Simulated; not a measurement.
# PbTiO3, a composed functional: a self-consistent calculation at fixed positions

Program: an electronic-structure code (development build), plane waves with its own PAW datasets. The cell matches entry 2107532 of the Crystallography Open Database, at 1.044 times its volume per atom.

## Input

Lengths are in Å, energies in eV and positions fractional. Keys for the starting density, mixing and convergence are left out.

```yaml
crystal:
  lattice:
    - [4.02433881, 0.0, 0.0]
    - [0.0, 4.02433881, 0.0]
    - [0.0, 0.0, 4.02433881]
  atoms:
    - { symbol: Pb, position: [0.0, 0.0, 0.0] }
    - { symbol: Ti, position: [0.5, 0.5, 0.5], spin: 1.0 }
    - { symbol: O, position: [0.0, 0.5, 0.5] }
    - { symbol: O, position: [0.5, 0.0, 0.5] }
    - { symbol: O, position: [0.5, 0.5, 0.0] }
kpoints:
  mp_grid: { grid: [3, 3, 3], shift: [0, 0, 0] }
magnetization:
  spin_polarized: true
scf:
  occupations: { method: fermi_dirac, width: 0.0655 }
hamiltonian:
  pseudopotentials: { kind: paw }
  xc: { preset: r2scan0, exx: 0.098 }
basis:
  ecutwfc: 500
```

## Result

The hybrid ran on the mesh above. Its free energy and density were then corrected to a 5×5×5 mesh, by adding the change that an r2SCAN run showed between the two meshes.

- Free energy: -16133.4280 eV per cell, -3226.6856 eV per atom (its zero depends on the PAW datasets)
- Valence electrons: 44
- k-points at the start of the run: 4
- Spin: collinear, with every site's spin moment under 0.01 μB

Electrons near each atom are the smooth valence density's integral over a sphere (radii in Å: Pb 1.40, Ti 1.40, O 0.95). The spheres may overlap, only waves up to 11 Å⁻¹ are summed, and the values aren't ionic charges.

| Atom | Electrons |
|---|---|
| Pb 1 | 11.72 |
| Ti 2 | 11.46 |
| O 3 | 5.70 |
| O 4 | 5.70 |
| O 5 | 5.70 |

Long-wave Fourier components of the smooth valence density, as its integral over the cell times exp(-iG·r), in electrons:

| h k l | d, Å | Re | Im |
|---|---|---|---|
| 0 0 1 | 4.024 | -4.33 | 0.00 |
| 0 1 0 | 4.024 | -4.33 | 0.00 |
| 1 0 0 | 4.024 | -4.33 | 0.00 |
| 0 1 1 | 2.846 | 9.44 | 0.00 |
| 0 1 -1 | 2.846 | 9.44 | 0.00 |
| 1 0 1 | 2.846 | 9.44 | 0.00 |
| 1 0 -1 | 2.846 | 9.44 | 0.00 |
| 1 1 0 | 2.846 | 9.44 | 0.00 |
| 1 -1 0 | 2.846 | 9.44 | 0.00 |
| 1 1 1 | 2.324 | 10.8 | 0.00 |
| 1 1 -1 | 2.324 | 10.8 | 0.00 |
| 1 -1 1 | 2.324 | 10.8 | 0.00 |
| 1 -1 -1 | 2.324 | 10.8 | 0.00 |
| 0 0 2 | 2.012 | 18.3 | 0.00 |

This state isn't known to be the ground state. A hybrid can settle in a wrong state on a partly filled d or f shell, so these values are doubtful.
